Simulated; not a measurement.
# K2PdCl6, PBE: a self-consistent calculation at fixed positions

Program: an electronic-structure code (development build), plane waves with its own PAW datasets. The cell is a known structure type with other elements put in, then strained and with its atoms displaced. It was generated, and needn't be a real material.

## Input

Lengths are in Å, energies in eV and positions fractional. Keys for the starting density, mixing and convergence are left out.

```yaml
crystal:
  lattice:
    - [-0.003075, 4.757507, 4.812365]
    - [4.753455, -0.00532, 4.81461]
    - [4.776924, 4.783222, -0.02879]
  atoms:
    - { symbol: K, position: [0.260723, 0.243404, 0.248268] }
    - { symbol: K, position: [0.756673, 0.747137, 0.748922] }
    - { symbol: Pd, position: [0.001817, 0.990868, 0.004453] }
    - { symbol: Cl, position: [0.749579, 0.242373, 0.233056] }
    - { symbol: Cl, position: [0.236956, 0.757226, 0.240199] }
    - { symbol: Cl, position: [0.242929, 0.767046, 0.752252] }
    - { symbol: Cl, position: [0.759145, 0.231832, 0.757289] }
    - { symbol: Cl, position: [0.250657, 0.242443, 0.746529] }
    - { symbol: Cl, position: [0.74148, 0.76545, 0.251148] }
kpoints:
  mp_grid: { grid: [3, 3, 3], shift: [0.0, 0.0, 0.0] }
magnetization:
  spin_polarized: false
scf:
  occupations: { method: fermi_dirac }
  lower_state_search: "off"
hamiltonian:
  pseudopotentials: { kind: paw }
  xc: pbe
basis:
  ecutwfc: 420
```

## Result

- Free energy: -16535.5780 eV per cell, -1837.2864 eV per atom (its zero depends on the PAW datasets)
- Energy extrapolated to zero smearing: -16535.5765 eV per cell
- Valence electrons: 78
- k-points at the start of the run: 14
- Spin: not polarised

Electrons near each atom are the smooth valence density's integral over a sphere (radii in Å: K 1.40, Pd 1.40, Cl 1.28). The spheres may overlap, only waves up to 11 Å⁻¹ are summed, and the values aren't ionic charges.

| Atom | Electrons |
|---|---|
| K 1 | 7.81 |
| K 2 | 7.81 |
| Pd 3 | 17.56 |
| Cl 4 | 6.23 |
| Cl 5 | 6.25 |
| Cl 6 | 6.24 |
| Cl 7 | 6.20 |
| Cl 8 | 6.16 |
| Cl 9 | 6.19 |

Long-wave Fourier components of the smooth valence density, as the integral over the cell of the density times exp(-iG·r), in electrons:

| h k l | d, Å | Re | Im |
|---|---|---|---|
| 0 0 1 | 5.560 | 16.7 | -0.37 |
| 0 1 0 | 5.524 | 18.3 | 0.84 |
| 1 0 0 | 5.520 | 16.0 | -0.15 |
| 1 1 1 | 5.516 | 18.0 | 0.37 |
| 1 1 0 | 4.828 | 11.8 | 1.47 |
| 1 0 1 | 4.773 | 11.8 | 0.91 |
| 0 1 1 | 4.767 | 11.8 | 0.00 |
| 0 1 -1 | 3.405 | 15.4 | 0.75 |
| 1 0 -1 | 3.401 | 15.3 | -0.42 |
| 2 1 1 | 3.383 | 15.3 | -1.01 |
| 1 2 1 | 3.383 | 15.4 | 1.87 |
| 1 1 2 | 3.380 | 15.4 | -1.30 |
| 1 -1 0 | 3.366 | 15.2 | -1.66 |
| 1 1 -1 | 2.916 | 11.5 | 0.85 |

This state isn't known to be the ground state.
